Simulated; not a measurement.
# Ni5Sc, a composed functional: a self-consistent calculation at fixed positions

Program: an electronic-structure code (development build), plane waves with its own PAW datasets. The cell is a known structure type with other elements put in, then strained and with its atoms displaced. It was generated, and needn't be a real material.

## Input

Lengths are in Å, energies in eV and positions fractional. Keys for the starting density, mixing and convergence are left out.

```yaml
crystal:
  lattice:
    - [2.492249, 4.282255, -0.019481]
    - [-2.389491, 4.222927, 0.070097]
    - [-0.07171, 0.023394, 3.802333]
  atoms:
    - { symbol: Ni, position: [0.496256, 0.510196, 0.49595] }
    - { symbol: Ni, position: [0.511464, 0.979375, 0.477581] }
    - { symbol: Ni, position: [0.030602, 0.486837, 0.48806] }
    - { symbol: Ni, position: [0.340904, 0.341656, 0.992327] }
    - { symbol: Ni, position: [0.673632, 0.671519, 0.03241] }
    - { symbol: Sc, position: [0.002497, 0.010567, 0.986702] }
kpoints:
  mp_grid: { grid: [3, 3, 3], shift: [0, 0, 0] }
magnetization:
  spin_polarized: false
scf:
  occupations: { method: fermi_dirac }
hamiltonian:
  pseudopotentials: { kind: paw }
  xc: { exchange: pbe, correlation: pbe, exx: { coeff: 0.362 } }
basis:
  ecutwfc: 420
```

## Result

The hybrid ran on the mesh above. Its free energy and density were then corrected to a 4×4×5 mesh, by adding the change that a PBE run showed between the two meshes.

- Free energy: -31321.2214 eV per cell, -5220.2036 eV per atom (its zero depends on the PAW datasets)
- Valence electrons: 101
- k-points at the start of the run: 14
- Spin: not polarised

Electrons near each atom are the smooth valence density's integral over a sphere (radii in Å: Ni 1.38, Sc 1.40). The spheres may overlap, only waves up to 11 Å⁻¹ are summed, and the values aren't ionic charges.

| Atom | Electrons |
|---|---|
| Ni 1 | 18.01 |
| Ni 2 | 18.05 |
| Ni 3 | 18.00 |
| Ni 4 | 18.03 |
| Ni 5 | 18.09 |
| Sc 6 | 9.20 |

Long-wave Fourier components of the smooth valence density, as the integral over the cell of the density times exp(-iG·r), in electrons:

| h k l | d, Å | Re | Im |
|---|---|---|---|
| 1 0 0 | 4.277 | -23.6 | -1.65 |
| 1 1 0 | 4.251 | -22.8 | 0.86 |
| 0 1 0 | 4.187 | -23.6 | 1.84 |
| 0 0 1 | 3.800 | -7.81 | -5.34 |
| 1 0 -1 | 2.879 | 3.18 | -0.45 |
| 0 1 1 | 2.869 | 9.08 | -0.64 |
| 1 1 1 | 2.851 | 3.29 | 5.01 |
| 1 1 -1 | 2.815 | 8.83 | -3.53 |
| 1 0 1 | 2.804 | 8.83 | 4.76 |
| 0 1 -1 | 2.762 | 2.61 | -2.38 |
| 2 1 0 | 2.477 | 17.7 | -0.06 |
| 1 -1 0 | 2.439 | 17.8 | 6.98 |
| 1 2 0 | 2.425 | 17.1 | -5.17 |
| 2 0 0 | 2.138 | 25.6 | -4.37 |

This state isn't known to be the ground state. Spin polarisation was switched off, and a magnetic state may lie much lower.
